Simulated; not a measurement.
# Sb2Ce2, PBE +U: a self-consistent calculation at fixed positions

Program: an electronic-structure code (development build), plane waves with its own PAW datasets. The cell is a known structure type with other elements put in, at an estimated volume. It was generated, and needn't be a real material.

## Input

Lengths are in Å, energies in eV and positions fractional. Keys for the starting density, mixing and convergence are left out.

```yaml
crystal:
  lattice:
    - [3.85024332, 3.85024332, 0.0]
    - [0.0, 3.85024332, 3.15930352]
    - [3.85024332, 0.0, 3.15930352]
  atoms:
    - { symbol: Sb, position: [0.25, 0.25, 0.25], spin: 0.0 }
    - { symbol: Sb, position: [0.75, 0.75, 0.75], spin: 0.0 }
    - { symbol: Ce, position: [0.0, 0.0, 0.0], spin: 1.0 }
    - { symbol: Ce, position: [0.5, 0.5, 0.5], spin: 1.0 }
kpoints:
  mp_grid: { grid: [5, 5, 5], shift: [0.0, 0.5, 0.5] }
magnetization:
  spin_polarized: true
scf:
  occupations: { method: fermi_dirac }
hamiltonian:
  pseudopotentials: { kind: paw }
  xc: pbe
  hubbard: { projectors: atomic, sites: [{ species: Ce, l: f, u_eff: 5.1 }] }
basis:
  ecutwfc: 420
```

## Result

- Free energy: -26120.5986 eV per cell, -6530.1496 eV per atom (its zero depends on the PAW datasets)
- Energy extrapolated to zero smearing: -26120.5674 eV per cell
- Valence electrons: 54
- k-points at the start of the run: 63 (the crystal's symmetry wasn't imposed)
- Spin: collinear
- Total spin moment of the cell: about 2.2 μB

Electrons near each atom are the smooth valence density's integral over a sphere (radii in Å: Sb 1.40, Ce 1.40). The spheres may overlap, only waves up to 11 Å⁻¹ are summed, and the values aren't ionic charges. The spin moments are the program's own, from other spheres that don't overlap.

| Atom | Electrons | Spin moment, μB |
|---|---|---|
| Sb 1 | 13.40 | -0.02 |
| Sb 2 | 13.40 | -0.02 |
| Ce 3 | 9.58 | 1.03 |
| Ce 4 | 9.58 | 1.03 |

Long-wave Fourier components of the smooth valence density, as its integral over the cell times exp(-iG·r), in electrons:

| h k l | d, Å | Re | Im |
|---|---|---|---|
| 1 0 1 | 3.850 | -8.24 | 0.00 |
| 1 1 0 | 3.850 | -8.24 | 0.00 |
| 0 1 1 | 3.159 | -8.85 | 0.00 |
| 2 1 1 | 2.723 | 24.0 | 0.00 |
| 0 1 -1 | 2.723 | 24.0 | 0.00 |
| 1 0 -1 | 2.442 | 20.5 | 0.00 |
| 1 1 2 | 2.442 | 20.5 | 0.00 |
| 1 2 1 | 2.442 | 20.5 | 0.00 |
| 1 -1 0 | 2.442 | 20.5 | 0.00 |
| 2 0 0 | 2.062 | -8.59 | 0.00 |
| 2 2 2 | 2.062 | -8.55 | 0.00 |
| 0 0 2 | 2.062 | -8.63 | 0.00 |
| 0 2 0 | 2.062 | -8.63 | 0.00 |
| 2 0 2 | 1.925 | 13.6 | 0.00 |

This state isn't known to be the ground state. An open f shell has many self-consistent states, and a run often ends in a higher one.
